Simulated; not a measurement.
# TbPt5, PBE0: a self-consistent calculation at fixed positions

Program: an electronic-structure code (development build), plane waves with its own PAW datasets. The cell is a known structure type with other elements put in, at an estimated volume. It was generated, and needn't be a real material.

## Input

Lengths are in Å, energies in eV and positions fractional. Keys for the starting density, mixing and convergence are left out.

```yaml
crystal:
  lattice:
    - [2.67657753, 4.63596461, 0.0]
    - [-2.67657753, 4.63596461, 0.0]
    - [0.0, 0.0, 4.38922672]
  atoms:
    - { symbol: Tb, position: [0.0, 0.0, 0.0], spin: 6.0 }
    - { symbol: Pt, position: [0.5, 0.5, 0.5] }
    - { symbol: Pt, position: [0.5, 0.0, 0.5] }
    - { symbol: Pt, position: [0.0, 0.5, 0.5] }
    - { symbol: Pt, position: [0.3333, 0.3334, 0.0] }
    - { symbol: Pt, position: [0.6666, 0.6667, 0.0] }
kpoints:
  mp_grid: { grid: [4, 4, 4], shift: [0, 0, 0] }
magnetization:
  spin_polarized: true
scf:
  occupations: { method: fermi_dirac, width: 0.0442 }
hamiltonian:
  pseudopotentials: { kind: paw }
  xc: pbe0
basis:
  ecutwfc: 420
```

## Result

- Free energy: -72559.9400 eV per cell, -12093.3233 eV per atom (its zero depends on the PAW datasets)
- Energy extrapolated to zero smearing: -72559.9397 eV per cell
- Valence electrons: 109
- k-points at the start of the run: 21
- Spin: collinear
- Total spin moment of the cell: about 6.1 μB

Electrons near each atom are the smooth valence density's integral over a sphere (radii in Å: Tb 1.40, Pt 1.40). The spheres may overlap, only waves up to 11 Å⁻¹ are summed, and the values aren't ionic charges. The spin moments are the program's own, from other spheres that don't overlap.

| Atom | Electrons | Spin moment, μB |
|---|---|---|
| Tb 1 | 16.48 | 6.03 |
| Pt 2 | 17.18 | 0.00 |
| Pt 3 | 17.18 | 0.00 |
| Pt 4 | 17.18 | 0.00 |
| Pt 5 | 17.16 | -0.02 |
| Pt 6 | 17.16 | -0.02 |

Long-wave Fourier components of the smooth valence density, as its integral over the cell times exp(-iG·r), in electrons:

| h k l | d, Å | Re | Im |
|---|---|---|---|
| 0 1 0 | 4.636 | -14.1 | 0.00 |
| 1 0 0 | 4.636 | -14.1 | 0.00 |
| 1 1 0 | 4.636 | -14.1 | 0.00 |
| 0 0 1 | 4.389 | 0.42 | 0.00 |
| 0 1 1 | 3.187 | 11.9 | 0.00 |
| 0 1 -1 | 3.187 | 11.9 | 0.00 |
| 1 0 1 | 3.187 | 11.9 | 0.00 |
| 1 0 -1 | 3.187 | 11.9 | 0.00 |
| 1 1 1 | 3.187 | 11.9 | 0.00 |
| 1 1 -1 | 3.187 | 11.9 | 0.00 |
| 1 -1 0 | 2.677 | 19.8 | 0.01 |
| 1 2 0 | 2.677 | 19.8 | -0.01 |
| 2 1 0 | 2.677 | 19.8 | 0.01 |
| 0 2 0 | 2.318 | 25.0 | 0.01 |

This state isn't known to be the ground state. A hybrid can settle in a wrong state on a partly filled d or f shell, so these values are doubtful.
